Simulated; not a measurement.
# O6Cr2, r2SCAN: a self-consistent calculation at fixed positions

Program: an electronic-structure code (development build), plane waves with its own PAW datasets. The cell is strained, with displaced atoms. It was generated, and needn't be a real material.

## Input

Lengths are in Å, energies in eV and positions fractional. Keys for the starting density, mixing and convergence are left out.

```yaml
crystal:
  lattice:
    - [2.40792666, 4.43123781, -0.01536673]
    - [2.36651788, -4.40806303, 0.02247103]
    - [-0.00851953, 0.02539467, -5.86643238]
  atoms:
    - { symbol: O, position: [0.14273972, 0.45554285, 0.75623566] }
    - { symbol: O, position: [0.46815691, 0.13506852, 0.26552569] }
    - { symbol: Cr, position: [0.92711732, 0.10063797, 0.74790817], spin: 3.0 }
    - { symbol: Cr, position: [0.10578568, 0.89601227, 0.25223579], spin: 3.0 }
    - { symbol: O, position: [0.86940495, 0.87546368, 0.98109834] }
    - { symbol: O, position: [0.86545166, 0.87753638, 0.4896408] }
    - { symbol: O, position: [0.65325561, 0.23316172, 0.73463765] }
    - { symbol: O, position: [0.19823012, 0.63732736, 0.2424893] }
kpoints:
  mp_grid: { grid: [4, 4, 3], shift: [0.5, 0.5, 0.5] }
magnetization:
  spin_polarized: true
scf:
  occupations: { method: fermi_dirac }
hamiltonian:
  pseudopotentials: { kind: paw }
  xc: r2scan
basis:
  ecutwfc: 500
```

## Result

- Free energy: -10169.9581 eV per cell, -1271.2448 eV per atom (its zero depends on the PAW datasets)
- Energy extrapolated to zero smearing: -10169.9485 eV per cell
- Valence electrons: 64
- k-points at the start of the run: 24
- Spin: collinear
- Total spin moment of the cell: about 2.0 μB

Electrons near each atom are the smooth valence density's integral over a sphere (radii in Å: O 0.95, Cr 1.40). The spheres may overlap, only waves up to 11 Å⁻¹ are summed, and the values aren't ionic charges. The spin moments are the program's own, from other spheres that don't overlap.

| Atom | Electrons | Spin moment, μB |
|---|---|---|
| O 1 | 5.82 | 0.08 |
| O 2 | 5.72 | -0.01 |
| Cr 3 | 16.23 | 0.49 |
| Cr 4 | 16.04 | 0.15 |
| O 5 | 5.70 | -0.02 |
| O 6 | 5.70 | -0.03 |
| O 7 | 5.38 | 0.86 |
| O 8 | 5.64 | -0.02 |

Long-wave Fourier components of the smooth valence density, as the integral over the cell of the density times exp(-iG·r), in electrons:

| h k l | d, Å | Re | Im |
|---|---|---|---|
| 0 0 1 | 5.866 | -0.96 | 0.22 |
| 1 -1 0 | 4.419 | 4.33 | -0.52 |
| 1 0 0 | 4.218 | 22.1 | 0.17 |
| 0 1 0 | 4.184 | 20.3 | 0.93 |
| 1 -1 1 | 3.545 | -22.9 | 4.05 |
| 1 -1 -1 | 3.515 | 23.2 | -2.57 |
| 1 0 1 | 3.427 | -15.6 | 4.01 |
| 1 0 -1 | 3.422 | 17.0 | -5.43 |
| 0 1 -1 | 3.417 | -18.6 | 4.71 |
| 0 1 1 | 3.396 | 16.7 | -2.84 |
| 0 0 2 | 2.933 | -26.3 | 1.64 |
| 2 -1 0 | 2.518 | 8.38 | 16.0 |
| 1 -2 0 | 2.497 | 7.84 | -13.6 |
| 1 -1 2 | 2.454 | 12.3 | 3.00 |

This state isn't known to be the ground state.
